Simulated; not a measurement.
# Sn4Ba4O12, r2SCAN: a self-consistent calculation at fixed positions

Program: an electronic-structure code (development build), plane waves with its own PAW datasets. The cell is strained, with displaced atoms. It was generated, and needn't be a real material.

## Input

Lengths are in Å, energies in eV and positions fractional. Keys for the starting density, mixing and convergence are left out.

```yaml
crystal:
  lattice:
    - [4.050405, -0.095306, -4.28522]
    - [-0.039191, 8.251528, 0.151422]
    - [4.198306, 0.056116, 4.433121]
  atoms:
    - { symbol: Sn, position: [0.983699, 0.015913, 0.99827] }
    - { symbol: Sn, position: [0.011044, 0.49753, 0.019393] }
    - { symbol: Sn, position: [0.514685, 0.000804, 0.489943] }
    - { symbol: Sn, position: [0.494645, 0.492605, 0.518608] }
    - { symbol: Ba, position: [0.995909, 0.23767, 0.531734] }
    - { symbol: Ba, position: [0.998934, 0.748372, 0.502561] }
    - { symbol: Ba, position: [0.514796, 0.248091, 0.990953] }
    - { symbol: Ba, position: [0.507387, 0.760979, 0.004873] }
    - { symbol: O, position: [0.258287, 0.003892, 0.253177] }
    - { symbol: O, position: [0.229595, 0.487229, 0.247247] }
    - { symbol: O, position: [0.754275, 0.994741, 0.739982] }
    - { symbol: O, position: [0.759729, 0.50324, 0.753758] }
    - { symbol: O, position: [0.997784, 0.23592, 0.99677] }
    - { symbol: O, position: [0.984281, 0.761841, 0.001378] }
    - { symbol: O, position: [0.485113, 0.252933, 0.514628] }
    - { symbol: O, position: [0.515984, 0.759498, 0.504405] }
    - { symbol: O, position: [0.258562, 0.003415, 0.747021] }
    - { symbol: O, position: [0.251683, 0.500677, 0.757256] }
    - { symbol: O, position: [0.742297, 0.008201, 0.226768] }
    - { symbol: O, position: [0.752488, 0.507435, 0.247189] }
kpoints:
  mp_grid: { grid: [3, 3, 3], shift: [0.5, 0.0, 0.0] }
magnetization:
  spin_polarized: false
scf:
  occupations: { method: gaussian, width: 0.2038 }
  lower_state_search: "off"
hamiltonian:
  pseudopotentials: { kind: paw }
  xc: r2scan
basis:
  ecutwfc: 500
```

## Result

- Free energy: -54850.7348 eV per cell, -2742.5367 eV per atom (its zero depends on the PAW datasets)
- Energy extrapolated to zero smearing: -54850.7348 eV per cell
- Valence electrons: 168
- k-points at the start of the run: 14
- Spin: not polarised

Electrons near each atom are the smooth valence density's integral over a sphere (radii in Å: Sn 1.40, Ba 1.40, O 0.95). The spheres may overlap, only waves up to 11 Å⁻¹ are summed, and the values aren't ionic charges.

| Atom | Electrons |
|---|---|
| Sn 1 | 12.89 |
| Sn 2 | 12.62 |
| Sn 3 | 12.62 |
| Sn 4 | 12.40 |
| Ba 5 | 7.37 |
| Ba 6 | 7.35 |
| Ba 7 | 7.37 |
| Ba 8 | 7.36 |
| O 9 | 5.72 |
| O 10 | 5.79 |
| O 11 | 5.79 |
| O 12 | 5.71 |
| O 13 | 5.86 |
| O 14 | 5.69 |
| O 15 | 5.76 |
| O 16 | 5.73 |
| O 17 | 5.66 |
| O 18 | 5.69 |
| O 19 | 5.75 |
| O 20 | 5.66 |

Long-wave Fourier components of the smooth valence density, as the integral over the cell of the density times exp(-iG·r), in electrons:

| h k l | d, Å | Re | Im |
|---|---|---|---|
| 0 1 0 | 8.247 | 2.45 | -2.46 |
| 0 0 1 | 6.096 | 1.06 | 1.90 |
| 1 0 0 | 5.885 | 0.42 | 2.97 |
| 0 1 1 | 4.943 | 1.88 | -1.21 |
| 1 -1 0 | 4.864 | 0.75 | 3.77 |
| 0 1 -1 | 4.862 | -1.05 | -0.50 |
| 1 1 0 | 4.720 | -3.23 | 2.42 |
| 1 0 -1 | 4.355 | 39.2 | 2.76 |
| 0 2 0 | 4.124 | 39.1 | -1.07 |
| 1 0 1 | 4.122 | 39.0 | 0.14 |
| 1 -1 -1 | 3.910 | -0.30 | -0.89 |
| 1 1 -1 | 3.795 | 1.03 | -4.54 |
| 1 -1 1 | 3.703 | -0.67 | 6.50 |
| 1 1 1 | 3.672 | 1.31 | 3.51 |

This state isn't known to be the ground state.
